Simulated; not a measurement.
# Gd2In2Au4, PBE: a self-consistent calculation at fixed positions

Program: an electronic-structure code (development build), plane waves with its own PAW datasets. The cell matches entry 1510413 of the Crystallography Open Database, at 0.963 times its volume per atom.

## Input

Lengths are in Å, energies in eV and positions fractional. Keys for the starting density, mixing and convergence are left out.

```yaml
crystal:
  lattice:
    - [0.0, 6.85437126, 6.85437126]
    - [3.42718563, 0.0, 3.42718563]
    - [3.42718563, 3.42718563, 0.0]
  atoms:
    - { symbol: Gd, position: [0.25, 0.5, 0.5] }
    - { symbol: Gd, position: [0.75, 0.5, 0.5] }
    - { symbol: In, position: [0.0, 0.0, 0.0] }
    - { symbol: In, position: [0.5, 0.0, 0.0] }
    - { symbol: Au, position: [0.125, 0.25, 0.25] }
    - { symbol: Au, position: [0.625, 0.25, 0.25] }
    - { symbol: Au, position: [0.375, 0.75, 0.75] }
    - { symbol: Au, position: [0.875, 0.75, 0.75] }
kpoints:
  mp_grid: { grid: [3, 5, 5], shift: [0.0, 0.0, 0.0] }
magnetization:
  spin_polarized: true
scf:
  occupations: { method: cold, width: 0.1957 }
hamiltonian:
  pseudopotentials: { kind: paw }
  xc: pbe
basis:
  ecutwfc: 420
```

## Result

- Free energy: -82462.6452 eV per cell, -10307.8307 eV per atom (its zero depends on the PAW datasets)
- Energy extrapolated to zero smearing: -82462.6445 eV per cell
- Valence electrons: 138
- k-points at the start of the run: 24
- Spin: collinear
- Total spin moment of the cell: about 14.2 μB

Electrons near each atom are the smooth valence density's integral over a sphere (radii in Å: Gd 1.40, In 1.40, Au 1.40). The spheres may overlap, only waves up to 11 Å⁻¹ are summed, and the values aren't ionic charges. The spin moments are the program's own, from other spheres that don't overlap.

| Atom | Electrons | Spin moment, μB |
|---|---|---|
| Gd 1 | 15.84 | 6.96 |
| Gd 2 | 15.84 | 6.96 |
| In 3 | 11.52 | -0.01 |
| In 4 | 11.52 | -0.01 |
| Au 5 | 17.95 | 0.01 |
| Au 6 | 17.95 | 0.01 |
| Au 7 | 17.95 | 0.01 |
| Au 8 | 17.95 | 0.01 |

Long-wave Fourier components of the smooth valence density, as its integral over the cell times exp(-iG·r), in electrons:

| h k l | d, Å | Re | Im |
|---|---|---|---|
| 0 1 0 | 3.957 | -6.93 | 0.00 |
| 2 0 0 | 3.957 | -6.93 | 0.00 |
| 2 1 1 | 3.957 | -6.94 | 0.00 |
| 0 0 1 | 3.957 | -6.93 | 0.00 |
| 0 1 1 | 3.427 | -12.2 | 0.00 |
| 2 0 1 | 3.427 | -12.2 | 0.00 |
| 2 1 0 | 3.427 | -12.2 | 0.00 |
| 2 1 2 | 2.423 | 66.2 | 0.00 |
| 2 2 1 | 2.423 | 66.2 | 0.00 |
| 2 -1 0 | 2.423 | 66.2 | 0.00 |
| 4 1 1 | 2.423 | 66.1 | 0.00 |
| 0 1 -1 | 2.423 | 66.2 | 0.00 |
| 2 0 -1 | 2.423 | 66.2 | 0.00 |
| 0 2 1 | 2.067 | -3.73 | 0.00 |

This state isn't known to be the ground state.
